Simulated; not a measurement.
# Sr2Mn2V2O7, PBE: a self-consistent calculation at fixed positions

Program: an electronic-structure code (development build), plane waves with its own PAW datasets. The cell is a crystal's, with a point defect. It was generated, and needn't be a real material.

## Input

Lengths are in Å, energies in eV and positions fractional. Keys for the starting density, mixing and convergence are left out.

```yaml
crystal:
  lattice:
    - [3.160727, 4.773381, -0.033157]
    - [3.156591, -4.770654, 0.056317]
    - [-0.025567, 0.065125, -6.806063]
  atoms:
    - { symbol: Sr, position: [0.671574, 0.332895, 0.75197] }
    - { symbol: Sr, position: [0.347534, 0.669459, 0.239349] }
    - { symbol: Mn, position: [0.997365, 0.00708, 0.002486] }
    - { symbol: Mn, position: [0.999937, 0.003139, 0.495722] }
    - { symbol: V, position: [0.361515, 0.646533, 0.750898] }
    - { symbol: V, position: [0.64442, 0.355074, 0.24612] }
    - { symbol: O, position: [0.721148, 0.75302, 0.741278] }
    - { symbol: O, position: [0.277124, 0.237948, 0.251738] }
    - { symbol: O, position: [0.768242, 0.723852, 0.253452] }
    - { symbol: O, position: [0.227289, 0.267614, 0.741581] }
    - { symbol: O, position: [0.241573, 0.751342, 0.963268] }
    - { symbol: O, position: [0.754304, 0.244787, 0.463244] }
    - { symbol: O, position: [0.254597, 0.745456, 0.527866] }
kpoints:
  mp_grid: { grid: [4, 4, 3], shift: [0.5, 0.0, 0.0] }
magnetization:
  spin_polarized: false
scf:
  occupations: { method: fermi_dirac }
  lower_state_search: "off"
hamiltonian:
  pseudopotentials: { kind: paw }
  xc: pbe
basis:
  ecutwfc: 420
```

## Result

- Free energy: -24682.1592 eV per cell, -1898.6276 eV per atom (its zero depends on the PAW datasets)
- Energy extrapolated to zero smearing: -24681.8179 eV per cell
- Valence electrons: 118
- k-points at the start of the run: 24
- Spin: not polarised

Electrons near each atom are the smooth valence density's integral over a sphere (radii in Å: Sr 1.40, Mn 1.40, V 1.40, O 0.95). The spheres may overlap, only waves up to 11 Å⁻¹ are summed, and the values aren't ionic charges.

| Atom | Electrons |
|---|---|
| Sr 1 | 8.30 |
| Sr 2 | 8.52 |
| Mn 3 | 13.82 |
| Mn 4 | 13.86 |
| V 5 | 13.24 |
| V 6 | 12.66 |
| O 7 | 5.61 |
| O 8 | 5.59 |
| O 9 | 5.60 |
| O 10 | 5.57 |
| O 11 | 5.70 |
| O 12 | 5.67 |
| O 13 | 5.66 |

Long-wave Fourier components of the smooth valence density, as its integral over the cell times exp(-iG·r), in electrons:

| h k l | d, Å | Re | Im |
|---|---|---|---|
| 0 0 1 | 6.805 | -5.44 | 0.32 |
| 1 0 0 | 5.270 | 4.40 | -4.54 |
| 0 1 0 | 5.265 | 4.63 | 4.74 |
| 1 -1 0 | 4.771 | 18.4 | 1.45 |
| 0 1 -1 | 4.198 | 7.71 | 5.33 |
| 1 0 1 | 4.175 | 7.84 | -4.97 |
| 1 0 -1 | 4.158 | -8.03 | -4.95 |
| 0 1 1 | 4.131 | -8.28 | 4.19 |
| 1 -1 1 | 3.942 | -8.88 | -1.89 |
| 1 -1 -1 | 3.872 | 16.7 | 1.28 |
| 0 0 2 | 3.402 | -12.2 | 1.22 |
| 1 1 0 | 3.159 | 43.9 | -2.05 |
| 0 1 -2 | 2.880 | 33.6 | 2.62 |
| 1 1 -1 | 2.873 | -4.09 | -0.19 |

This state isn't known to be the ground state.
